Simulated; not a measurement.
# Au2In2, PBE with spin-orbit coupling: a self-consistent calculation at fixed positions

Program: an electronic-structure code (development build), plane waves with its own PAW datasets. The cell is a known structure type with other elements put in, at an estimated volume. It was generated, and needn't be a real material.

## Input

Lengths are in Å, energies in eV and positions fractional. Keys for the starting density, mixing and convergence are left out.

```yaml
crystal:
  lattice:
    - [4.695806, 0.0, 0.0]
    - [0.0, 4.695806, 0.0]
    - [0.0, 0.0, 4.503052]
  atoms:
    - { symbol: Au, position: [0.0, 0.5, 0.5] }
    - { symbol: Au, position: [0.5, 0.0, 0.5] }
    - { symbol: In, position: [0.0, 0.0, 0.0] }
    - { symbol: In, position: [0.5, 0.5, 0.0] }
kpoints:
  mp_grid: { grid: [4, 4, 4], shift: [0.5, 0.5, 0.0] }
magnetization:
  noncollinear: true
  spin_orbit: true
scf:
  occupations: { method: fermi_dirac }
hamiltonian:
  pseudopotentials: { kind: paw_fr }
  xc: pbe
basis:
  ecutwfc: 420
```

## Result

- Free energy: -37573.0622 eV per cell, -9393.2655 eV per atom (its zero depends on the PAW datasets)
- Energy extrapolated to zero smearing: -37573.0499 eV per cell
- Valence electrons: 64
- k-points at the start of the run: 9
- Spin: spinor wavefunctions, with every site's spin moment under 0.01 μB

Electrons near each atom are the smooth valence density's integral over a sphere (radii in Å: Au 1.40, In 1.40). The spheres may overlap, only waves up to 11 Å⁻¹ are summed, and the values aren't ionic charges.

| Atom | Electrons |
|---|---|
| Au 1 | 17.64 |
| Au 2 | 17.64 |
| In 3 | 11.26 |
| In 4 | 11.26 |

Long-wave Fourier components of the smooth valence density, as its integral over the cell times exp(-iG·r), in electrons:

| h k l | d, Å | Re | Im |
|---|---|---|---|
| 0 0 1 | 4.503 | -10.7 | 0.00 |
| 1 1 0 | 3.320 | -9.09 | 0.00 |
| 1 -1 0 | 3.320 | -9.09 | 0.00 |
| 1 1 1 | 2.672 | 34.3 | 0.00 |
| 1 1 -1 | 2.672 | 34.3 | 0.00 |
| 1 -1 1 | 2.672 | 34.3 | 0.00 |
| 1 -1 -1 | 2.672 | 34.3 | 0.00 |
| 0 2 0 | 2.348 | 29.6 | 0.00 |
| 2 0 0 | 2.348 | 29.6 | 0.00 |
| 0 0 2 | 2.252 | 28.1 | 0.00 |
| 0 2 1 | 2.082 | -4.98 | 0.00 |
| 0 2 -1 | 2.082 | -4.98 | 0.00 |
| 2 0 1 | 2.082 | -4.98 | 0.00 |
| 2 0 -1 | 2.082 | -4.98 | 0.00 |

This state isn't known to be the ground state.
